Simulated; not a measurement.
# Se4Cu2O10, r2SCAN: a self-consistent calculation at fixed positions

Program: an electronic-structure code (development build), plane waves with its own PAW datasets. The cell is strained, with displaced atoms. It was generated, and needn't be a real material.

## Input

Lengths are in Å, energies in eV and positions fractional. Keys for the starting density, mixing and convergence are left out.

```yaml
crystal:
  lattice:
    - [0.007034, 4.784743, -0.001614]
    - [6.034507, -2.383425, 0.010929]
    - [2.90057, 0.006772, -7.258932]
  atoms:
    - { symbol: Se, position: [0.172484, 0.22716, 0.175891] }
    - { symbol: Se, position: [0.893754, 0.718255, 0.327216] }
    - { symbol: Se, position: [0.830609, 0.723428, 0.83891] }
    - { symbol: Se, position: [0.118327, 0.294713, 0.676125] }
    - { symbol: Cu, position: [0.516566, 0.997007, 0.516378] }
    - { symbol: Cu, position: [0.529312, 0.00099, 0.985489] }
    - { symbol: O, position: [0.885476, 0.002121, 0.25462] }
    - { symbol: O, position: [0.108554, 0.978781, 0.768605] }
    - { symbol: O, position: [0.412691, 0.231085, 0.32718] }
    - { symbol: O, position: [0.128423, 0.760611, 0.175428] }
    - { symbol: O, position: [0.606786, 0.727252, 0.668257] }
    - { symbol: O, position: [0.858869, 0.234681, 0.835176] }
    - { symbol: O, position: [0.393947, 0.251924, 0.002418] }
    - { symbol: O, position: [0.166078, 0.797423, 0.471237] }
    - { symbol: O, position: [0.567192, 0.735634, 0.989957] }
    - { symbol: O, position: [0.854301, 0.274789, 0.504453] }
kpoints:
  mp_grid: { grid: [4, 3, 3], shift: [0.5, 0.0, 0.5] }
magnetization:
  spin_polarized: false
scf:
  occupations: { method: gaussian, width: 0.033 }
  lower_state_search: "off"
hamiltonian:
  pseudopotentials: { kind: paw }
  xc: r2scan
basis:
  ecutwfc: 500
```

## Result

- Free energy: -40841.5947 eV per cell, -2552.5997 eV per atom (its zero depends on the PAW datasets)
- Energy extrapolated to zero smearing: -40841.5944 eV per cell
- Valence electrons: 162
- k-points at the start of the run: 18
- Spin: not polarised

Electrons near each atom are the smooth valence density's integral over a sphere (radii in Å: Se 1.40, Cu 1.40, O 0.95). The spheres may overlap, only waves up to 11 Å⁻¹ are summed, and the values aren't ionic charges.

| Atom | Electrons |
|---|---|
| Se 1 | 17.97 |
| Se 2 | 17.20 |
| Se 3 | 16.88 |
| Se 4 | 16.20 |
| Cu 5 | 19.21 |
| Cu 6 | 19.37 |
| O 7 | 6.18 |
| O 8 | 5.95 |
| O 9 | 5.83 |
| O 10 | 6.03 |
| O 11 | 5.77 |
| O 12 | 5.95 |
| O 13 | 5.84 |
| O 14 | 5.78 |
| O 15 | 5.77 |
| O 16 | 5.66 |

Long-wave Fourier components of the smooth valence density, as its integral over the cell times exp(-iG·r), in electrons:

| h k l | d, Å | Re | Im |
|---|---|---|---|
| 0 0 1 | 7.264 | 1.58 | 2.02 |
| 0 1 0 | 5.611 | 39.4 | 0.93 |
| 0 1 1 | 5.540 | 2.14 | -2.74 |
| 1 0 0 | 4.405 | 2.24 | 3.28 |
| 1 -1 0 | 4.397 | 4.72 | -1.23 |
| 1 0 1 | 4.037 | -21.0 | -3.13 |
| 1 -1 -1 | 4.028 | 30.4 | 4.36 |
| 0 1 -1 | 3.811 | 2.14 | 2.44 |
| 0 1 2 | 3.745 | -0.86 | 1.41 |
| 0 0 2 | 3.632 | 3.94 | 4.61 |
| 1 0 -1 | 3.545 | 2.05 | 4.98 |
| 1 -1 1 | 3.542 | -4.16 | -2.79 |
| 1 1 1 | 3.063 | 12.5 | -2.90 |
| 1 -2 -1 | 3.054 | -16.8 | 13.9 |

This state isn't known to be the ground state.
